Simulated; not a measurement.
# Th2Ge2O8, r2SCAN: a self-consistent calculation at fixed positions

Program: an electronic-structure code (development build), plane waves with its own PAW datasets. The cell is a known structure type with other elements put in, at an estimated volume. It was generated, and needn't be a real material.

## Input

Lengths are in Å, energies in eV and positions fractional. Keys for the starting density, mixing and convergence are left out.

```yaml
crystal:
  lattice:
    - [-3.60227, 3.60227, 3.191201]
    - [3.60227, -3.60227, 3.191201]
    - [3.60227, 3.60227, -3.191201]
  atoms:
    - { symbol: Th, position: [0.0, 0.0, 0.0] }
    - { symbol: Th, position: [0.75, 0.25, 0.5] }
    - { symbol: Ge, position: [0.5, 0.5, 0.0] }
    - { symbol: Ge, position: [0.25, 0.75, 0.5] }
    - { symbol: O, position: [0.513, 0.347, 0.166] }
    - { symbol: O, position: [0.097, 0.431, 0.334] }
    - { symbol: O, position: [0.181, 0.347, 0.834] }
    - { symbol: O, position: [0.097, 0.763, 0.666] }
    - { symbol: O, position: [0.237, 0.903, 0.334] }
    - { symbol: O, position: [0.653, 0.487, 0.834] }
    - { symbol: O, position: [0.569, 0.903, 0.666] }
    - { symbol: O, position: [0.653, 0.819, 0.166] }
kpoints:
  mp_grid: { grid: [4, 4, 4], shift: [0.0, 0.0, 0.0] }
magnetization:
  spin_polarized: false
scf:
  occupations: { method: gaussian, width: 0.0379 }
  lower_state_search: "off"
hamiltonian:
  pseudopotentials: { kind: paw }
  xc: r2scan
basis:
  ecutwfc: 500
```

## Result

- Free energy: -39650.0838 eV per cell, -3304.1736 eV per atom (its zero depends on the PAW datasets)
- Energy extrapolated to zero smearing: -39650.0838 eV per cell
- Valence electrons: 100
- k-points at the start of the run: 13
- Spin: not polarised

Electrons near each atom are the smooth valence density's integral over a sphere (radii in Å: Th 1.40, Ge 1.40, O 0.95). The spheres may overlap, only waves up to 11 Å⁻¹ are summed, and the values aren't ionic charges.

| Atom | Electrons |
|---|---|
| Th 1 | 8.36 |
| Th 2 | 8.36 |
| Ge 3 | 18.57 |
| Ge 4 | 18.57 |
| O 5 | 6.02 |
| O 6 | 6.02 |
| O 7 | 6.02 |
| O 8 | 6.02 |
| O 9 | 6.02 |
| O 10 | 6.02 |
| O 11 | 6.02 |
| O 12 | 6.02 |

Long-wave Fourier components of the smooth valence density, as its integral over the cell times exp(-iG·r), in electrons:

| h k l | d, Å | Re | Im |
|---|---|---|---|
| 0 1 0 | 4.777 | -9.38 | 9.38 |
| 0 1 -1 | 4.777 | -9.38 | -9.38 |
| 1 0 0 | 4.777 | -9.38 | -9.38 |
| 1 0 -1 | 4.777 | -9.38 | 9.38 |
| 1 -1 1 | 3.602 | 41.2 | 0.00 |
| 1 -1 -1 | 3.602 | 41.2 | 0.00 |
| 0 1 1 | 2.876 | -13.1 | -13.1 |
| 0 1 -2 | 2.876 | -13.1 | 13.1 |
| 1 0 1 | 2.876 | -13.1 | 13.1 |
| 1 0 -2 | 2.876 | -13.1 | -13.1 |
| 1 -2 0 | 2.876 | -13.1 | 13.1 |
| 1 -2 1 | 2.876 | -13.1 | -13.1 |
| 2 -1 0 | 2.876 | -13.1 | 13.1 |
| 2 -1 -1 | 2.876 | -13.1 | -13.1 |

This state isn't known to be the ground state.
